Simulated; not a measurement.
# Zn4Pd2O8, a composed functional: a self-consistent calculation at fixed positions

Program: an electronic-structure code (development build), plane waves with its own PAW datasets. The cell matches entry 1541397 of the Crystallography Open Database, at 1.010 times its volume per atom.

## Input

Lengths are in Å, energies in eV and positions fractional. Keys for the starting density, mixing and convergence are left out.

```yaml
crystal:
  lattice:
    - [0.0, 4.268938, 4.268938]
    - [4.268938, 0.0, 4.268938]
    - [4.268938, 4.268938, 0.0]
  atoms:
    - { symbol: Zn, position: [0.5, 0.5, 0.5] }
    - { symbol: Zn, position: [0.0, 0.5, 0.5] }
    - { symbol: Zn, position: [0.5, 0.5, 0.0] }
    - { symbol: Zn, position: [0.5, 0.0, 0.5] }
    - { symbol: Pd, position: [0.875, 0.875, 0.875] }
    - { symbol: Pd, position: [0.125, 0.125, 0.125] }
    - { symbol: O, position: [0.25, 0.25, 0.25] }
    - { symbol: O, position: [0.25, 0.75, 0.75] }
    - { symbol: O, position: [0.25, 0.25, 0.75] }
    - { symbol: O, position: [0.75, 0.25, 0.75] }
    - { symbol: O, position: [0.75, 0.25, 0.25] }
    - { symbol: O, position: [0.75, 0.75, 0.75] }
    - { symbol: O, position: [0.25, 0.75, 0.25] }
    - { symbol: O, position: [0.75, 0.75, 0.25] }
kpoints:
  mp_grid: { grid: [4, 4, 4], shift: [0.0, 0.0, 0.0] }
magnetization:
  spin_polarized: false
scf:
  occupations: { method: gaussian, width: 0.0248 }
  lower_state_search: "off"
hamiltonian:
  pseudopotentials: { kind: paw }
  xc: { exchange: pbe, correlation: pbe }
basis:
  ecutwfc: 420
```

## Result

- Free energy: -31748.7017 eV per cell, -2267.7644 eV per atom (its zero depends on the PAW datasets)
- Energy extrapolated to zero smearing: -31748.6998 eV per cell
- Valence electrons: 132
- k-points at the start of the run: 8
- Spin: not polarised

Electrons near each atom are the smooth valence density's integral over a sphere (radii in Å: Zn 1.40, Pd 1.40, O 0.95). The spheres may overlap, only waves up to 11 Å⁻¹ are summed, and the values aren't ionic charges.

| Atom | Electrons |
|---|---|
| Zn 1 | 11.42 |
| Zn 2 | 11.42 |
| Zn 3 | 11.42 |
| Zn 4 | 11.42 |
| Pd 5 | 18.28 |
| Pd 6 | 18.28 |
| O 7 | 5.68 |
| O 8 | 5.68 |
| O 9 | 5.68 |
| O 10 | 5.68 |
| O 11 | 5.68 |
| O 12 | 5.68 |
| O 13 | 5.68 |
| O 14 | 5.68 |

Long-wave Fourier components of the smooth valence density, as its integral over the cell times exp(-iG·r), in electrons:

| h k l | d, Å | Re | Im |
|---|---|---|---|
| 0 0 1 | 4.929 | 0.62 | 0.00 |
| 0 1 0 | 4.929 | 0.62 | 0.00 |
| 1 0 0 | 4.929 | 0.62 | 0.00 |
| 1 1 1 | 4.929 | -0.62 | 0.00 |
| 0 1 -1 | 3.019 | 22.8 | 0.00 |
| 1 0 -1 | 3.019 | 22.8 | 0.00 |
| 1 1 2 | 3.019 | -22.8 | 0.00 |
| 1 2 1 | 3.019 | -22.8 | 0.00 |
| 1 -1 0 | 3.019 | 22.8 | 0.00 |
| 2 1 1 | 3.019 | -22.8 | 0.00 |
| 0 1 2 | 2.574 | -29.6 | 0.00 |
| 0 2 1 | 2.574 | -29.6 | 0.00 |
| 1 0 2 | 2.574 | -29.6 | 0.00 |
| 1 1 -1 | 2.574 | 29.6 | 0.00 |

This state isn't known to be the ground state.
